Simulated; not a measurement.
# Nb5Co4P4, PBE: a self-consistent calculation at fixed positions

Program: an electronic-structure code (development build), plane waves with its own PAW datasets. The cell is a known structure type with other elements put in, then strained and with its atoms displaced. It was generated, and needn't be a real material.

## Input

Lengths are in Å, energies in eV and positions fractional. Keys for the starting density, mixing and convergence are left out.

```yaml
crystal:
  lattice:
    - [-0.015253, 0.02332, 3.551993]
    - [5.117409, -5.099198, 1.72135]
    - [5.09864, 5.065176, -1.764568]
  atoms:
    - { symbol: Nb, position: [0.020858, 0.991846, 0.002614] }
    - { symbol: Nb, position: [0.361706, 0.931635, 0.681613] }
    - { symbol: Nb, position: [0.310422, 0.327139, 0.93712] }
    - { symbol: Nb, position: [0.633132, 0.069067, 0.310746] }
    - { symbol: Nb, position: [0.66094, 0.699056, 0.078585] }
    - { symbol: Co, position: [0.100455, 0.304077, 0.525596] }
    - { symbol: Co, position: [0.393625, 0.474239, 0.301319] }
    - { symbol: Co, position: [0.884308, 0.71881, 0.491424] }
    - { symbol: Co, position: [0.588043, 0.524429, 0.70353] }
    - { symbol: P, position: [0.258191, 0.829567, 0.316676] }
    - { symbol: P, position: [0.019994, 0.705157, 0.81174] }
    - { symbol: P, position: [0.746058, 0.178103, 0.70011] }
    - { symbol: P, position: [0.950548, 0.313503, 0.17586] }
kpoints:
  mp_grid: { grid: [5, 3, 3], shift: [0.5, 0.0, 0.5] }
magnetization:
  spin_polarized: false
scf:
  occupations: { method: fermi_dirac, width: 0.0211 }
  lower_state_search: "off"
hamiltonian:
  pseudopotentials: { kind: paw }
  xc: pbe
basis:
  ecutwfc: 420
```

## Result

- Free energy: -46297.2832 eV per cell, -3561.3295 eV per atom (its zero depends on the PAW datasets)
- Energy extrapolated to zero smearing: -46297.2722 eV per cell
- Valence electrons: 153
- k-points at the start of the run: 23
- Spin: not polarised

Electrons near each atom are the smooth valence density's integral over a sphere (radii in Å: Nb 1.40, Co 1.39, P 1.39). The spheres may overlap, only waves up to 11 Å⁻¹ are summed, and the values aren't ionic charges.

| Atom | Electrons |
|---|---|
| Nb 1 | 11.71 |
| Nb 2 | 11.49 |
| Nb 3 | 11.40 |
| Nb 4 | 11.44 |
| Nb 5 | 11.39 |
| Co 6 | 16.76 |
| Co 7 | 16.81 |
| Co 8 | 16.96 |
| Co 9 | 16.81 |
| P 10 | 5.23 |
| P 11 | 5.20 |
| P 12 | 5.07 |
| P 13 | 5.20 |

Long-wave Fourier components of the smooth valence density, as its integral over the cell times exp(-iG·r), in electrons:

| h k l | d, Å | Re | Im |
|---|---|---|---|
| 0 1 0 | 7.237 | -15.8 | 1.83 |
| 0 0 1 | 7.190 | -18.0 | 0.71 |
| 0 1 1 | 5.108 | 9.23 | -1.76 |
| 0 1 -1 | 5.093 | 12.1 | 0.67 |
| 0 2 0 | 3.619 | 3.73 | 6.91 |
| 0 0 2 | 3.595 | 4.64 | -3.91 |
| 1 0 0 | 3.367 | -6.30 | -1.67 |
| 1 0 -1 | 3.364 | -7.06 | -3.06 |
| 1 1 0 | 3.346 | -5.72 | 0.79 |
| 1 1 -1 | 3.340 | -7.07 | -1.83 |
| 0 2 1 | 3.236 | 5.79 | -1.30 |
| 0 2 -1 | 3.229 | 11.7 | -0.67 |
| 0 1 2 | 3.223 | 15.1 | 0.69 |
| 0 1 -2 | 3.216 | 1.92 | 1.22 |

This state isn't known to be the ground state.
